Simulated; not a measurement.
# AgO2In, PBE: a self-consistent calculation at fixed positions

Program: an electronic-structure code (development build), plane waves with its own PAW datasets. The cell is strained, with displaced atoms. It was generated, and needn't be a real material.

## Input

Lengths are in Å, energies in eV and positions fractional. Keys for the starting density, mixing and convergence are left out.

```yaml
crystal:
  lattice:
    - [1.581427, 2.769231, 0.0159]
    - [-1.531127, 2.74019, -0.001011]
    - [0.015709, -1.819966, 6.142812]
  atoms:
    - { symbol: Ag, position: [0.05918, 0.962666, 0.023818] }
    - { symbol: O, position: [0.121188, 0.142033, 0.320387] }
    - { symbol: O, position: [0.903164, 0.865099, 0.689328] }
    - { symbol: In, position: [0.483112, 0.501554, 0.481732] }
kpoints:
  mp_grid: { grid: [7, 7, 3], shift: [0.5, 0.0, 0.5] }
magnetization:
  spin_polarized: false
scf:
  occupations: { method: fermi_dirac }
  lower_state_search: "off"
hamiltonian:
  pseudopotentials: { kind: paw }
  xc: pbe
basis:
  ecutwfc: 420
```

## Result

- Free energy: -14321.1523 eV per cell, -3580.2881 eV per atom (its zero depends on the PAW datasets)
- Energy extrapolated to zero smearing: -14321.1517 eV per cell
- Valence electrons: 44
- k-points at the start of the run: 74
- Spin: not polarised

Electrons near each atom are the smooth valence density's integral over a sphere (radii in Å: Ag 1.40, O 0.95, In 1.40). The spheres may overlap, only waves up to 11 Å⁻¹ are summed, and the values aren't ionic charges.

| Atom | Electrons |
|---|---|
| Ag 1 | 18.49 |
| O 2 | 5.90 |
| O 3 | 5.67 |
| In 4 | 11.92 |

Long-wave Fourier components of the smooth valence density, as the integral over the cell of the density times exp(-iG·r), in electrons:

| h k l | d, Å | Re | Im |
|---|---|---|---|
| 0 0 1 | 6.147 | 1.37 | -3.59 |
| 0 0 2 | 3.074 | 13.6 | -1.74 |
| 1 1 -1 | 2.722 | 12.4 | -0.23 |
| 1 0 0 | 2.706 | 10.4 | -5.45 |
| 0 1 0 | 2.658 | 9.64 | 2.57 |
| 1 1 0 | 2.643 | 18.1 | -0.95 |
| 1 0 -1 | 2.610 | 19.8 | -2.61 |
| 0 1 -1 | 2.586 | 20.4 | 3.41 |
| 1 0 1 | 2.362 | 8.13 | -3.10 |
| 1 1 -2 | 2.359 | 10.5 | 1.09 |
| 0 1 1 | 2.316 | 8.88 | 1.82 |
| 1 1 1 | 2.212 | -2.58 | -3.05 |
| 1 0 -2 | 2.183 | -2.77 | 0.12 |
| 0 1 -2 | 2.179 | -4.01 | 5.83 |

This state isn't known to be the ground state.
